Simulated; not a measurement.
# Tl2Sn2Ho3SiGa2Mn3, r2SCAN: a self-consistent calculation at fixed positions

Program: an electronic-structure code (development build), plane waves with its own PAW datasets. The cell is a stack of two films. It was generated, and needn't be a real material.

## Input

Lengths are in Å, energies in eV and positions fractional. Keys for the starting density, mixing and convergence are left out.

```yaml
crystal:
  lattice:
    - [4.632995, -0.000766, -0.005337]
    - [-0.00112, 6.796906, 0.022228]
    - [-0.010768, 0.030682, 9.328808]
  atoms:
    - { symbol: Tl, position: [0.154926, 0.014737, 0.292704] }
    - { symbol: Sn, position: [0.635331, 0.217947, 0.100217] }
    - { symbol: Sn, position: [0.094563, 0.508354, 0.28907] }
    - { symbol: Tl, position: [0.654634, 0.729005, 0.096495] }
    - { symbol: Ho, position: [0.572218, 0.678935, 0.433634] }
    - { symbol: Ho, position: [0.5368, 0.8714, 0.733362] }
    - { symbol: Ho, position: [0.529747, 0.200818, 0.515569] }
    - { symbol: Si, position: [0.569169, 0.444443, 0.742594] }
    - { symbol: Ga, position: [0.061432, 0.928088, 0.967002] }
    - { symbol: Ga, position: [0.036602, 0.922005, 0.565488] }
    - { symbol: Mn, position: [0.06344, 0.563882, 0.629451] }
    - { symbol: Mn, position: [0.08303, 0.182528, 0.758263] }
    - { symbol: Mn, position: [0.026428, 0.585527, 0.905195] }
kpoints:
  mp_grid: { grid: [4, 3, 2], shift: [0.0, 0.0, 0.0] }
magnetization:
  spin_polarized: false
scf:
  occupations: { method: fermi_dirac, width: 0.0819 }
  lower_state_search: standard
hamiltonian:
  pseudopotentials: { kind: paw }
  xc: r2scan
basis:
  ecutwfc: 500
```

## Result

- Free energy: -88903.7024 eV per cell, -6838.7463 eV per atom (its zero depends on the PAW datasets)
- Energy extrapolated to zero smearing: -88903.1745 eV per cell
- Valence electrons: 192
- k-points at the start of the run: 14
- Spin: not polarised

Electrons near each atom are the smooth valence density's integral over a sphere (radii in Å: Tl 1.40, Sn 1.40, Ho 1.40, Si 1.40, Ga 1.40, Mn 1.40). The spheres may overlap, only waves up to 11 Å⁻¹ are summed, and the values aren't ionic charges.

| Atom | Electrons |
|---|---|
| Tl 1 | 11.40 |
| Sn 2 | 12.04 |
| Sn 3 | 12.27 |
| Tl 4 | 11.43 |
| Ho 5 | 19.05 |
| Ho 6 | 19.01 |
| Ho 7 | 19.00 |
| Si 8 | 3.16 |
| Ga 9 | 12.12 |
| Ga 10 | 12.36 |
| Mn 11 | 14.36 |
| Mn 12 | 14.23 |
| Mn 13 | 14.23 |

Long-wave Fourier components of the smooth valence density, as its integral over the cell times exp(-iG·r), in electrons:

| h k l | d, Å | Re | Im |
|---|---|---|---|
| 0 0 1 | 9.329 | -22.5 | 18.7 |
| 0 1 0 | 6.797 | 9.92 | 21.1 |
| 0 1 1 | 5.511 | -2.18 | 12.1 |
| 0 1 -1 | 5.476 | 4.81 | -8.63 |
| 0 0 2 | 4.664 | 6.66 | -7.22 |
| 1 0 0 | 4.633 | 7.33 | -2.53 |
| 1 0 -1 | 4.153 | 14.3 | -6.70 |
| 1 0 1 | 4.146 | 27.1 | 17.7 |
| 0 1 2 | 3.858 | -10.9 | -5.20 |
| 0 1 -2 | 3.834 | 9.52 | 14.9 |
| 1 -1 0 | 3.829 | -4.05 | -6.31 |
| 1 1 0 | 3.828 | -15.7 | -0.82 |
| 1 -1 -1 | 3.549 | 5.05 | 7.91 |
| 1 1 1 | 3.543 | 3.26 | -13.4 |

This state isn't known to be the ground state.
